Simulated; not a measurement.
# P2Tl2O8, r2SCAN: a self-consistent calculation at fixed positions

Program: an electronic-structure code (development build), plane waves with its own PAW datasets. The cell is strained, with displaced atoms. It was generated, and needn't be a real material.

## Input

Lengths are in Å, energies in eV and positions fractional. Keys for the starting density, mixing and convergence are left out.

```yaml
crystal:
  lattice:
    - [2.788985, 4.079312, 0.091207]
    - [2.626059, -3.969576, 0.014913]
    - [-0.139087, -0.067351, -6.844167]
  atoms:
    - { symbol: P, position: [0.346675, 0.65999, 0.747224] }
    - { symbol: P, position: [0.650898, 0.360135, 0.259324] }
    - { symbol: Tl, position: [0.012623, 0.01624, 0.994202] }
    - { symbol: Tl, position: [0.990402, 0.972381, 0.500749] }
    - { symbol: O, position: [0.703387, 0.78722, 0.777889] }
    - { symbol: O, position: [0.311992, 0.220622, 0.26553] }
    - { symbol: O, position: [0.715696, 0.67633, 0.238701] }
    - { symbol: O, position: [0.221776, 0.275534, 0.752437] }
    - { symbol: O, position: [0.239624, 0.770582, 0.903939] }
    - { symbol: O, position: [0.747022, 0.248872, 0.421343] }
    - { symbol: O, position: [0.741079, 0.250919, 0.057898] }
    - { symbol: O, position: [0.262085, 0.750221, 0.576271] }
kpoints:
  mp_grid: { grid: [4, 4, 3], shift: [0.5, 0.0, 0.5] }
magnetization:
  spin_polarized: false
scf:
  occupations: { method: cold, width: 0.1575 }
  lower_state_search: "off"
hamiltonian:
  pseudopotentials: { kind: paw }
  xc: r2scan
basis:
  ecutwfc: 500
```

## Result

- Free energy: -28980.4410 eV per cell, -2415.0367 eV per atom (its zero depends on the PAW datasets)
- Energy extrapolated to zero smearing: -28980.4410 eV per cell
- Valence electrons: 84
- k-points at the start of the run: 24
- Spin: not polarised

Electrons near each atom are the smooth valence density's integral over a sphere (radii in Å: P 1.39, Tl 1.40, O 0.95). The spheres may overlap, only waves up to 11 Å⁻¹ are summed, and the values aren't ionic charges.

| Atom | Electrons |
|---|---|
| P 1 | 10.54 |
| P 2 | 11.00 |
| Tl 3 | 11.52 |
| Tl 4 | 11.27 |
| O 5 | 5.87 |
| O 6 | 5.92 |
| O 7 | 6.04 |
| O 8 | 5.83 |
| O 9 | 6.15 |
| O 10 | 6.13 |
| O 11 | 5.87 |
| O 12 | 6.18 |

Long-wave Fourier components of the smooth valence density, as the integral over the cell of the density times exp(-iG·r), in electrons:

| h k l | d, Å | Re | Im |
|---|---|---|---|
| 0 0 1 | 6.839 | 0.68 | 1.53 |
| 1 0 0 | 4.574 | 11.1 | -0.02 |
| 0 1 0 | 4.407 | 14.7 | 0.18 |
| 1 -1 0 | 4.021 | 13.6 | -1.67 |
| 1 0 -1 | 3.881 | -13.4 | -2.07 |
| 0 1 -1 | 3.743 | 13.8 | -3.86 |
| 1 0 1 | 3.728 | 13.9 | 3.94 |
| 0 1 1 | 3.668 | -12.4 | 1.36 |
| 1 -1 -1 | 3.494 | 12.3 | 1.41 |
| 1 -1 1 | 3.439 | -10.3 | -0.56 |
| 0 0 2 | 3.420 | 3.38 | 4.14 |
| 1 0 -2 | 2.798 | 17.2 | 1.26 |
| 0 1 -2 | 2.731 | 14.2 | -2.12 |
| 1 1 0 | 2.704 | 15.4 | -2.26 |

This state isn't known to be the ground state.
